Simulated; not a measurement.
# Sn2Ni2Co2, a composed functional +U: a self-consistent calculation at fixed positions

Program: an electronic-structure code (development build), plane waves with its own PAW datasets. The cell matches entry 1524150 of the Crystallography Open Database, at 0.992 times its volume per atom.

## Input

Lengths are in Å, energies in eV and positions fractional. Keys for the starting density, mixing and convergence are left out.

```yaml
crystal:
  lattice:
    - [2.054223, 3.558014, 0.0]
    - [-2.054223, 3.558014, 0.0]
    - [0.0, 0.0, 5.193394]
  atoms:
    - { symbol: Sn, position: [0.3333, 0.3334, 0.25] }
    - { symbol: Sn, position: [0.6666, 0.6667, 0.75] }
    - { symbol: Ni, position: [0.3333, 0.3334, 0.75] }
    - { symbol: Ni, position: [0.6666, 0.6667, 0.25] }
    - { symbol: Co, position: [0.0, 0.0, 0.0] }
    - { symbol: Co, position: [0.0, 0.0, 0.5] }
kpoints:
  mp_grid: { grid: [5, 5, 4], shift: [0.0, 0.0, 0.5] }
magnetization:
  spin_polarized: false
scf:
  occupations: { method: fermi_dirac }
  lower_state_search: "off"
hamiltonian:
  pseudopotentials: { kind: paw }
  xc: { exchange: r2scan, correlation: pbe }
  hubbard:
    projectors: all-electron-ortho-atomic
    sites: [{ species: Co, l: d, u: 5.88, j: 0.6 }]
basis:
  ecutwfc: 500
```

## Result

- Free energy: -34019.4363 eV per cell, -5669.9060 eV per atom (its zero depends on the PAW datasets)
- Energy extrapolated to zero smearing: -34019.3699 eV per cell
- Valence electrons: 98
- k-points at the start of the run: 18
- Spin: not polarised

Electrons near each atom are the smooth valence density's integral over a sphere (radii in Å: Sn 1.40, Ni 1.38, Co 1.39). The spheres may overlap, only waves up to 11 Å⁻¹ are summed, and the values aren't ionic charges.

| Atom | Electrons |
|---|---|
| Sn 1 | 12.69 |
| Sn 2 | 12.69 |
| Ni 3 | 18.17 |
| Ni 4 | 18.17 |
| Co 5 | 16.87 |
| Co 6 | 16.87 |

Eigenvalues of the Hubbard occupation matrices (for one spin):

- Co 5 3d: 0.62 0.62 0.93 0.93 0.95
- Co 6 3d: 0.62 0.62 0.93 0.93 0.95

Long-wave Fourier components of the smooth valence density, as its integral over the cell times exp(-iG·r), in electrons:

| h k l | d, Å | Re | Im |
|---|---|---|---|
| 0 1 0 | 3.558 | 3.43 | 0.01 |
| 1 0 0 | 3.558 | 3.43 | -0.01 |
| 1 1 0 | 3.558 | 3.45 | 0.00 |
| 0 1 1 | 2.935 | 9.60 | 0.00 |
| 0 1 -1 | 2.935 | -9.60 | 0.00 |
| 1 0 1 | 2.935 | 9.60 | 0.00 |
| 1 0 -1 | 2.935 | -9.60 | 0.00 |
| 1 1 1 | 2.935 | -9.60 | 0.00 |
| 1 1 -1 | 2.935 | 9.60 | 0.00 |
| 0 0 2 | 2.597 | -16.2 | 0.00 |
| 0 1 2 | 2.098 | 36.5 | -0.01 |
| 0 1 -2 | 2.098 | 36.5 | -0.01 |
| 1 0 2 | 2.098 | 36.5 | 0.01 |
| 1 0 -2 | 2.098 | 36.5 | 0.01 |

A later search on this cell and these settings reached a state 13 meV per atom lower, so the state above isn't the ground state.
